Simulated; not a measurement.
# FeO3Ba, r2SCAN0: a self-consistent calculation at fixed positions

Program: an electronic-structure code (development build), plane waves with its own PAW datasets. The cell is strained, with displaced atoms. It was generated, and needn't be a real material.

## Input

Lengths are in Å, energies in eV and positions fractional. Keys for the starting density, mixing and convergence are left out.

```yaml
crystal:
  lattice:
    - [4.017299, 0.003348, 0.003529]
    - [0.003348, 4.026281, -0.000266]
    - [0.003529, -0.000266, 4.021599]
  atoms:
    - { symbol: Fe, position: [0.493348, 0.508949, 0.522853], spin: 4.0 }
    - { symbol: O, position: [0.497388, 0.513429, 0.980107] }
    - { symbol: O, position: [0.010946, 0.525708, 0.494113] }
    - { symbol: O, position: [0.493017, 0.983885, 0.511139] }
    - { symbol: Ba, position: [0.001161, 0.998135, 0.985951] }
kpoints:
  mp_grid: { grid: [3, 3, 3], shift: [0, 0, 0] }
magnetization:
  spin_polarized: true
scf:
  occupations: { method: fermi_dirac }
hamiltonian:
  pseudopotentials: { kind: paw }
  xc: r2scan0
basis:
  ecutwfc: 500
```

## Result

The hybrid ran on the mesh above. Its free energy and density were then corrected to a 5×5×5 mesh, by adding the change that an r2SCAN run showed between the two meshes.

- Free energy: -12155.6401 eV per cell, -2431.1280 eV per atom (its zero depends on the PAW datasets)
- Valence electrons: 44
- k-points at the start of the run: 14
- Spin: collinear
- Total spin moment of the cell: about 4.1 μB

Electrons near each atom are the smooth valence density's integral over a sphere (radii in Å: Fe 1.40, O 0.95, Ba 1.40). The spheres may overlap, only waves up to 11 Å⁻¹ are summed, and the values aren't ionic charges. The spin moments are the program's own, from other spheres that don't overlap.

| Atom | Electrons | Spin moment, μB |
|---|---|---|
| Fe 1 | 15.90 | 3.64 |
| O 2 | 5.70 | 0.02 |
| O 3 | 5.69 | -0.03 |
| O 4 | 5.69 | -0.03 |
| Ba 5 | 7.39 | 0.00 |

Long-wave Fourier components of the smooth valence density, as the integral over the cell of the density times exp(-iG·r), in electrons:

| h k l | d, Å | Re | Im |
|---|---|---|---|
| 0 1 0 | 4.026 | -12.5 | 2.60 |
| 0 0 1 | 4.022 | -12.5 | 3.12 |
| 1 0 0 | 4.017 | -12.5 | -1.25 |
| 1 1 0 | 2.846 | 9.55 | -0.08 |
| 0 1 -1 | 2.845 | 9.43 | 0.02 |
| 0 1 1 | 2.845 | 9.16 | -2.73 |
| 1 0 1 | 2.845 | 9.38 | -1.45 |
| 1 -1 0 | 2.841 | 9.34 | 1.31 |
| 1 0 -1 | 2.840 | 9.22 | 3.16 |
| 1 1 1 | 2.325 | 3.40 | 1.46 |
| 1 -1 1 | 2.322 | 3.22 | 1.38 |
| 1 1 -1 | 2.322 | 3.15 | -2.27 |
| 1 -1 -1 | 2.319 | 3.60 | -2.32 |
| 0 2 0 | 2.013 | 18.1 | -1.76 |

This state isn't known to be the ground state. The atoms' spin moments are those before the correction to the finer mesh. A hybrid can settle in a wrong state on a partly filled d or f shell, so these values are doubtful.
